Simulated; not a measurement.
# F2Mn2Cs2, a composed functional: a self-consistent calculation at fixed positions

Program: an electronic-structure code (development build), plane waves with its own PAW datasets. The cell is a known structure type with other elements put in, at an estimated volume. It was generated, and needn't be a real material.

## Input

Lengths are in Å, energies in eV and positions fractional. Keys for the starting density, mixing and convergence are left out.

```yaml
crystal:
  lattice:
    - [4.3005224, 0.0, 0.0]
    - [0.0, 4.3005224, 0.0]
    - [0.0, 0.0, 7.88168471]
  atoms:
    - { symbol: F, position: [0.0, 0.5, 0.1884] }
    - { symbol: F, position: [0.5, 0.0, 0.8116] }
    - { symbol: Mn, position: [0.0, 0.0, 0.0], spin: 4.5 }
    - { symbol: Mn, position: [0.5, 0.5, 0.0], spin: -4.5 }
    - { symbol: Cs, position: [0.0, 0.5, 0.6434] }
    - { symbol: Cs, position: [0.5, 0.0, 0.3566] }
kpoints:
  mp_grid: { grid: [3, 3, 1], shift: [0, 0, 0] }
magnetization:
  spin_polarized: true
scf:
  occupations: { method: fermi_dirac }
hamiltonian:
  pseudopotentials: { kind: paw }
  xc:
    exchange: pbe
    correlation: pbe
    exx: { coeff: 0.22, omega: 0.302 }
basis:
  ecutwfc: 420
```

## Result

The hybrid ran on the mesh above. Its free energy and density were then corrected to a 4×4×3 mesh, by adding the change that a PBE run showed between the two meshes.

- Free energy: -20761.0825 eV per cell, -3460.1804 eV per atom (its zero depends on the PAW datasets)
- Valence electrons: 62
- k-points at the start of the run: 3
- Spin: collinear
- Total spin moment of the cell: about 0.0 μB

Electrons near each atom are the smooth valence density's integral over a sphere (radii in Å: F 0.96, Mn 1.40, Cs 1.40). The spheres may overlap, only waves up to 11 Å⁻¹ are summed, and the values aren't ionic charges. The spin moments are the program's own, from other spheres that don't overlap.

| Atom | Electrons | Spin moment, μB |
|---|---|---|
| F 1 | 6.67 | 0.00 |
| F 2 | 6.67 | 0.00 |
| Mn 3 | 13.73 | 4.50 |
| Mn 4 | 13.73 | -4.50 |
| Cs 5 | 6.72 | 0.00 |
| Cs 6 | 6.72 | 0.00 |

Long-wave Fourier components of the smooth valence density, as its integral over the cell times exp(-iG·r), in electrons:

| h k l | d, Å | Re | Im |
|---|---|---|---|
| 0 0 1 | 7.882 | 24.1 | 0.00 |
| 0 0 2 | 3.941 | 12.7 | 0.00 |
| 0 1 1 | 3.775 | 0.00 | 4.56 |
| 0 1 -1 | 3.775 | 0.00 | -4.56 |
| 1 0 1 | 3.775 | 0.00 | -4.56 |
| 1 0 -1 | 3.775 | 0.00 | 4.56 |
| 1 1 0 | 3.041 | 3.33 | 0.00 |
| 1 -1 0 | 3.041 | 3.33 | 0.00 |
| 0 1 2 | 2.905 | 0.00 | 12.9 |
| 0 1 -2 | 2.905 | 0.00 | -12.9 |
| 1 0 2 | 2.905 | 0.00 | -12.9 |
| 1 0 -2 | 2.905 | 0.00 | 12.9 |
| 1 1 1 | 2.837 | 19.1 | 0.00 |
| 1 1 -1 | 2.837 | 19.1 | 0.00 |

This state isn't known to be the ground state.
